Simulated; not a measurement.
# Co6V3Ga3, PBE: a self-consistent calculation at fixed positions

Program: an electronic-structure code (development build), plane waves with its own PAW datasets. The cell is a slab in vacuum. It was generated, and needn't be a real material.

## Input

Lengths are in Å, energies in eV and positions fractional. Keys for the starting density, mixing and convergence are left out.

```yaml
crystal:
  lattice:
    - [4.019598, 0.0, 0.0]
    - [-1.944811, -3.483239, 0.0]
    - [0.0, 0.0, 17.910921]
  atoms:
    - { symbol: Co, position: [0.466361, 0.522913, 0.114932] }
    - { symbol: Co, position: [0.788293, 0.146029, 0.304421] }
    - { symbol: Co, position: [0.093177, 0.759081, 0.476317] }
    - { symbol: Co, position: [0.776983, 0.189395, 0.021458] }
    - { symbol: Co, position: [0.136661, 0.85342, 0.203813] }
    - { symbol: Co, position: [0.440465, 0.475743, 0.394851] }
    - { symbol: V, position: [0.805684, 0.169371, 0.16592] }
    - { symbol: V, position: [0.112405, 0.805498, 0.346687] }
    - { symbol: V, position: [0.449929, 0.459735, 0.529999] }
    - { symbol: Ga, position: [0.113746, 0.853851, 0.067981] }
    - { symbol: Ga, position: [0.463723, 0.475466, 0.252699] }
    - { symbol: Ga, position: [0.787471, 0.129841, 0.441954] }
kpoints:
  mp_grid: { grid: [5, 5, 1], shift: [0.5, 0.5, 0.0] }
magnetization:
  spin_polarized: false
scf:
  occupations: { method: fermi_dirac }
  lower_state_search: "off"
hamiltonian:
  pseudopotentials: { kind: paw }
  xc: pbe
basis:
  ecutwfc: 420
```

## Result

- Free energy: -50841.4808 eV per cell, -4236.7901 eV per atom (its zero depends on the PAW datasets)
- Energy extrapolated to zero smearing: -50841.1908 eV per cell
- Valence electrons: 180
- k-points at the start of the run: 13
- Spin: not polarised

Electrons near each atom are the smooth valence density's integral over a sphere (radii in Å: Co 1.39, V 1.40, Ga 1.40). The spheres may overlap, only waves up to 11 Å⁻¹ are summed, and the values aren't ionic charges.

| Atom | Electrons |
|---|---|
| Co 1 | 16.89 |
| Co 2 | 17.09 |
| Co 3 | 17.10 |
| Co 4 | 16.33 |
| Co 5 | 17.10 |
| Co 6 | 17.11 |
| V 7 | 12.54 |
| V 8 | 12.56 |
| V 9 | 11.96 |
| Ga 10 | 12.41 |
| Ga 11 | 12.62 |
| Ga 12 | 12.62 |

Long-wave Fourier components of the smooth valence density, as its integral over the cell times exp(-iG·r), in electrons:

| h k l | d, Å | Re | Im |
|---|---|---|---|
| 0 0 1 | 17.911 | -15.4 | -100 |
| 0 0 2 | 8.956 | 17.3 | -2.89 |
| 0 0 3 | 5.970 | -12.4 | -28.9 |
| 0 0 4 | 4.478 | 11.5 | -2.60 |
| 0 0 5 | 3.582 | -3.94 | -12.1 |
| 1 0 0 | 3.510 | 1.51 | 1.62 |
| 0 1 0 | 3.483 | -2.77 | -1.49 |
| 1 -1 0 | 3.453 | -0.09 | -1.67 |
| 1 0 1 | 3.444 | 3.27 | 9.35 |
| 1 0 -1 | 3.444 | 3.32 | 12.0 |
| 0 1 1 | 3.419 | 12.7 | -11.4 |
| 0 1 -1 | 3.419 | 12.3 | -6.39 |
| 1 -1 1 | 3.391 | -9.17 | 2.22 |
| 1 -1 -1 | 3.391 | -8.93 | 5.02 |

This state isn't known to be the ground state.
